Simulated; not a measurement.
# MnNiF6, r2SCAN +U with spin-orbit coupling: a self-consistent calculation at fixed positions

Program: an electronic-structure code (development build), plane waves with its own PAW datasets. The cell is a known structure type with other elements put in, at an estimated volume. It was generated, and needn't be a real material.

## Input

Lengths are in Å, energies in eV and positions fractional. Keys for the starting density, mixing and convergence are left out.

```yaml
crystal:
  lattice:
    - [4.929488, 0.0, 0.0]
    - [-2.464744, 4.269066, 0.0]
    - [0.0, -2.846041, 4.669217]
  atoms:
    - { symbol: Mn, position: [0.0, 0.0, 0.0], spin: 4.5, spin_axis: [0.0, -0.52047, 0.85388] }
    - { symbol: Ni, position: [0.5, 0.0, 0.5], spin: 2, spin_axis: [0.0, -0.52047, 0.85388] }
    - { symbol: F, position: [0.2743, 0.1651, 0.7361] }
    - { symbol: F, position: [0.571, 0.8453, 0.7361] }
    - { symbol: F, position: [0.8908, 0.4618, 0.7361] }
    - { symbol: F, position: [0.7257, 0.8349, 0.2639] }
    - { symbol: F, position: [0.429, 0.1547, 0.2639] }
    - { symbol: F, position: [0.1092, 0.5382, 0.2639] }
kpoints:
  mp_grid: { grid: [5, 5, 4], shift: [0.0, 0.0, 0.5] }
magnetization:
  noncollinear: true
  spin_orbit: true
scf:
  occupations: { method: fermi_dirac }
hamiltonian:
  pseudopotentials: { kind: paw_fr }
  xc: r2scan
  hubbard:
    projectors: all-electron-ortho-atomic
    sites:
      - { species: Mn, l: d, u_eff: 5.73 }
      - { species: Ni, l: d, u_eff: 1.12 }
basis:
  ecutwfc: 500
```

## Result

- Free energy: -14603.4661 eV per cell, -1825.4333 eV per atom (its zero depends on the PAW datasets)
- Energy extrapolated to zero smearing: -14603.4592 eV per cell
- Valence electrons: 75
- k-points at the start of the run: 50
- Spin: spinor wavefunctions
- Total spin moment of the cell: about (0.0, -2.6, 4.3) μB

Electrons near each atom are the smooth valence density's integral over a sphere (radii in Å: Mn 1.40, Ni 1.38, F 0.96). The spheres may overlap, only waves up to 11 Å⁻¹ are summed, and the values aren't ionic charges. The spin moments are the program's own, under a smooth weight round each atom that overlaps its neighbours', so an atom can show some of a neighbour's spin and they needn't add up to the total.

| Atom | Electrons | Spin moment (x, y, z), μB |
|---|---|---|
| Mn 1 | 13.85 | 0.00, -2.23, 3.66 |
| Ni 2 | 18.44 | -0.01, -0.25, 0.41 |
| F 3 | 6.68 | 0.00, -0.05, 0.08 |
| F 4 | 6.68 | 0.00, -0.05, 0.08 |
| F 5 | 6.68 | 0.00, -0.05, 0.08 |
| F 6 | 6.68 | 0.00, -0.05, 0.08 |
| F 7 | 6.68 | 0.00, -0.05, 0.08 |
| F 8 | 6.68 | 0.00, -0.05, 0.08 |

Eigenvalues of the Hubbard occupation matrices (spin and orbital together):

- Mn 1 3d: 0.01 0.01 0.02 0.06 0.06 0.93 0.93 1.00 1.00 1.00
- Ni 2 3d: 0.35 0.35 0.60 0.61 1.00 1.00 1.00 1.00 1.00 1.00

Long-wave Fourier components of the smooth valence density, as its integral over the cell times exp(-iG·r), in electrons:

| h k l | d, Å | Re | Im |
|---|---|---|---|
| 0 0 1 | 4.669 | -6.49 | 0.00 |
| 0 1 -1 | 4.084 | -6.56 | 0.00 |
| 1 0 0 | 4.084 | -6.56 | 0.00 |
| 1 -1 0 | 4.084 | -6.56 | 0.00 |
| 0 1 0 | 3.645 | 26.6 | 0.00 |
| 1 0 -1 | 3.645 | 26.6 | 0.00 |
| 1 -1 1 | 3.645 | 26.6 | 0.00 |
| 1 0 1 | 2.708 | 21.6 | 0.00 |
| 1 -1 -1 | 2.708 | 21.6 | 0.00 |
| 0 1 -2 | 2.708 | 21.6 | 0.00 |
| 1 1 -1 | 2.465 | 7.02 | 0.00 |
| 1 -2 1 | 2.465 | 7.02 | 0.00 |
| 2 -1 0 | 2.465 | 7.02 | 0.00 |
| 0 1 1 | 2.342 | -0.39 | 0.00 |

This state isn't known to be the ground state.
